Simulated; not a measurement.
# Ir2P, PBE: a self-consistent calculation at fixed positions

Program: an electronic-structure code (development build), plane waves with its own PAW datasets. The cell is a crystal's, with a point defect. It was generated, and needn't be a real material.

## Input

Lengths are in Å, energies in eV and positions fractional. Keys for the starting density, mixing and convergence are left out.

```yaml
crystal:
  lattice:
    - [0.005204, 2.69597, 2.709138]
    - [2.718025, 0.006235, 2.708106]
    - [2.720972, 2.697885, 0.003289]
  atoms:
    - { symbol: Ir, position: [0.272207, 0.220783, 0.228977] }
    - { symbol: P, position: [0.743414, 0.748767, 0.769129] }
    - { symbol: Ir, position: [0.9897, 0.987727, 0.034368] }
kpoints:
  mp_grid: { grid: [6, 6, 6], shift: [0.0, 0.5, 0.0] }
magnetization:
  spin_polarized: false
scf:
  occupations: { method: fermi_dirac }
  lower_state_search: "off"
hamiltonian:
  pseudopotentials: { kind: paw }
  xc: pbe
basis:
  ecutwfc: 420
```

## Result

- Free energy: -24622.5649 eV per cell, -8207.5216 eV per atom (its zero depends on the PAW datasets)
- Energy extrapolated to zero smearing: -24622.5283 eV per cell
- Valence electrons: 39
- k-points at the start of the run: 108
- Spin: not polarised

Electrons near each atom are the smooth valence density's integral over a sphere (radii in Å: Ir 1.40, P 1.39). The spheres may overlap, only waves up to 11 Å⁻¹ are summed, and the values aren't ionic charges.

| Atom | Electrons |
|---|---|
| Ir 1 | 16.99 |
| P 2 | 5.53 |
| Ir 3 | 17.35 |

Long-wave Fourier components of the smooth valence density, as its integral over the cell times exp(-iG·r), in electrons:

| h k l | d, Å | Re | Im |
|---|---|---|---|
| 1 1 1 | 3.130 | 8.37 | 7.57 |
| 0 0 1 | 3.125 | 11.7 | -10.6 |
| 1 0 0 | 3.122 | 8.79 | -7.71 |
| 0 1 0 | 3.120 | 12.2 | -7.49 |
| 0 1 1 | 2.717 | -1.07 | -3.93 |
| 1 1 0 | 2.707 | -1.49 | 0.81 |
| 1 0 1 | 2.694 | -1.50 | -1.18 |
| 1 2 1 | 1.918 | 10.4 | 1.86 |
| 1 0 -1 | 1.917 | 10.3 | 0.08 |
| 1 1 2 | 1.916 | 10.2 | 0.06 |
| 2 1 1 | 1.911 | 10.7 | 0.14 |
| 1 -1 0 | 1.910 | 10.4 | -1.72 |
| 0 1 -1 | 1.908 | 10.3 | 1.79 |
| 1 2 2 | 1.639 | 5.26 | -4.19 |

This state isn't known to be the ground state.
